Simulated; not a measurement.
# SnTiPt, PBE: a self-consistent calculation at fixed positions

Program: an electronic-structure code (development build), plane waves with its own PAW datasets. The cell is strained, with displaced atoms. It was generated, and needn't be a real material.

## Input

Lengths are in Å, energies in eV and positions fractional. Keys for the starting density, mixing and convergence are left out.

```yaml
crystal:
  lattice:
    - [-0.030111, 3.151722, 3.10981]
    - [3.109953, -0.031731, 3.11143]
    - [3.082295, 3.125683, -0.004073]
  atoms:
    - { symbol: Sn, position: [0.506142, 0.483289, 0.460237] }
    - { symbol: Ti, position: [0.024439, 0.972831, 0.975256] }
    - { symbol: Pt, position: [0.264289, 0.225698, 0.223919] }
kpoints:
  mp_grid: { grid: [5, 5, 5], shift: [0.5, 0.5, 0.5] }
magnetization:
  spin_polarized: false
scf:
  occupations: { method: fermi_dirac }
  lower_state_search: "off"
hamiltonian:
  pseudopotentials: { kind: paw }
  xc: pbe
basis:
  ecutwfc: 420
```

## Result

- Free energy: -21049.3128 eV per cell, -7016.4376 eV per atom (its zero depends on the PAW datasets)
- Energy extrapolated to zero smearing: -21049.3113 eV per cell
- Valence electrons: 44
- k-points at the start of the run: 63
- Spin: not polarised

Electrons near each atom are the smooth valence density's integral over a sphere (radii in Å: Sn 1.40, Ti 1.40, Pt 1.40). The spheres may overlap, only waves up to 11 Å⁻¹ are summed, and the values aren't ionic charges.

| Atom | Electrons |
|---|---|
| Sn 1 | 12.43 |
| Ti 2 | 10.78 |
| Pt 3 | 17.21 |

Long-wave Fourier components of the smooth valence density, as the integral over the cell of the density times exp(-iG·r), in electrons:

| h k l | d, Å | Re | Im |
|---|---|---|---|
| 0 1 0 | 3.633 | 0.70 | -12.1 |
| 1 0 0 | 3.630 | -2.37 | -13.5 |
| 0 0 1 | 3.591 | 1.10 | -13.4 |
| 1 1 1 | 3.584 | -3.61 | 10.7 |
| 1 0 1 | 3.154 | 4.51 | 0.95 |
| 1 1 0 | 3.113 | 4.63 | -0.03 |
| 0 1 1 | 3.111 | 4.27 | 1.81 |
| 1 -1 0 | 2.236 | 18.5 | -4.43 |
| 0 1 -1 | 2.217 | 18.8 | -0.86 |
| 2 1 1 | 2.213 | 18.5 | 2.74 |
| 1 0 -1 | 2.201 | 17.9 | -5.17 |
| 1 2 1 | 2.199 | 17.3 | 6.94 |
| 1 1 2 | 2.195 | 16.8 | 7.67 |
| 1 -1 1 | 1.908 | -0.84 | -6.95 |

This state isn't known to be the ground state.
